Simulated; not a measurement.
# NCH5, r2SCAN: a self-consistent calculation at fixed positions

Program: an electronic-structure code (development build), plane waves with its own PAW datasets. The system is an isolated atom, molecule or cluster in a periodic box.

## Input

Lengths are in Å, energies in eV and positions fractional. Keys for the starting density, mixing and convergence are left out.

```yaml
crystal:
  lattice:
    - [11.839065, 0.0, 0.0]
    - [0.0, 11.662216, 0.0]
    - [0.0, 0.0, 10.991492]
  atoms:
    - { symbol: "N", position: [0.534392857, 0.471062277, 0.583304072] }
    - { symbol: C, position: [0.452337457, 0.529102899, 0.506194488] }
    - { symbol: H, position: [0.613135861, 0.500808226, 0.561629467] }
    - { symbol: H, position: [0.524492997, 0.39273067, 0.556193729] }
    - { symbol: H, position: [0.386864139, 0.479615797, 0.478913943] }
    - { symbol: H, position: [0.419312661, 0.60726933, 0.555244507] }
    - { symbol: H, position: [0.496732648, 0.561770692, 0.416695928] }
kpoints:
  mp_grid: { grid: [1, 1, 1], shift: [0.0, 0.0, 0.0] }
magnetization:
  spin_polarized: false
scf:
  occupations: { method: gaussian, width: 0.0284 }
  lower_state_search: "off"
hamiltonian:
  pseudopotentials: { kind: paw }
  xc: r2scan
basis:
  ecutwfc: 500
```

## Result

- Free energy: -716.8312 eV per cell, -102.4045 eV per atom (its zero depends on the PAW datasets)
- Energy extrapolated to zero smearing: -716.8312 eV per cell
- Valence electrons: 14
- k-points at the start of the run: 1
- Spin: not polarised

Electrons near each atom are the smooth valence density's integral over a sphere (radii in Å: N 1.02, C 1.06, H 0.66). The spheres may overlap, only waves up to 11 Å⁻¹ are summed, and the values aren't ionic charges.

| Atom | Electrons |
|---|---|
| N 1 | 5.54 |
| C 2 | 4.68 |
| H 3 | 0.96 |
| H 4 | 1.07 |
| H 5 | 0.99 |
| H 6 | 0.85 |
| H 7 | 0.80 |

Long-wave Fourier components of the smooth valence density, as its integral over the cell times exp(-iG·r), in electrons:

| h k l | d, Å | Re | Im |
|---|---|---|---|
| 1 0 0 | 11.839 | -12.7 | -0.46 |
| 0 1 0 | 11.662 | -13.0 | 0.10 |
| 0 0 1 | 10.992 | -12.4 | 3.10 |
| 1 1 0 | 8.308 | 12.5 | 0.33 |
| 1 -1 0 | 8.308 | 11.1 | 0.41 |
| 1 0 1 | 8.055 | 10.6 | -2.26 |
| 1 0 -1 | 8.055 | 12.0 | 3.47 |
| 0 1 1 | 7.999 | 12.1 | -3.06 |
| 0 1 -1 | 7.999 | 10.9 | 2.70 |
| 1 1 1 | 6.628 | -11.0 | 2.49 |
| 1 1 -1 | 6.628 | -11.2 | -3.27 |
| 1 -1 1 | 6.628 | -8.56 | 1.81 |
| 1 -1 -1 | 6.628 | -11.1 | -3.07 |
| 2 0 0 | 5.920 | 9.57 | 0.61 |

This state isn't known to be the ground state.
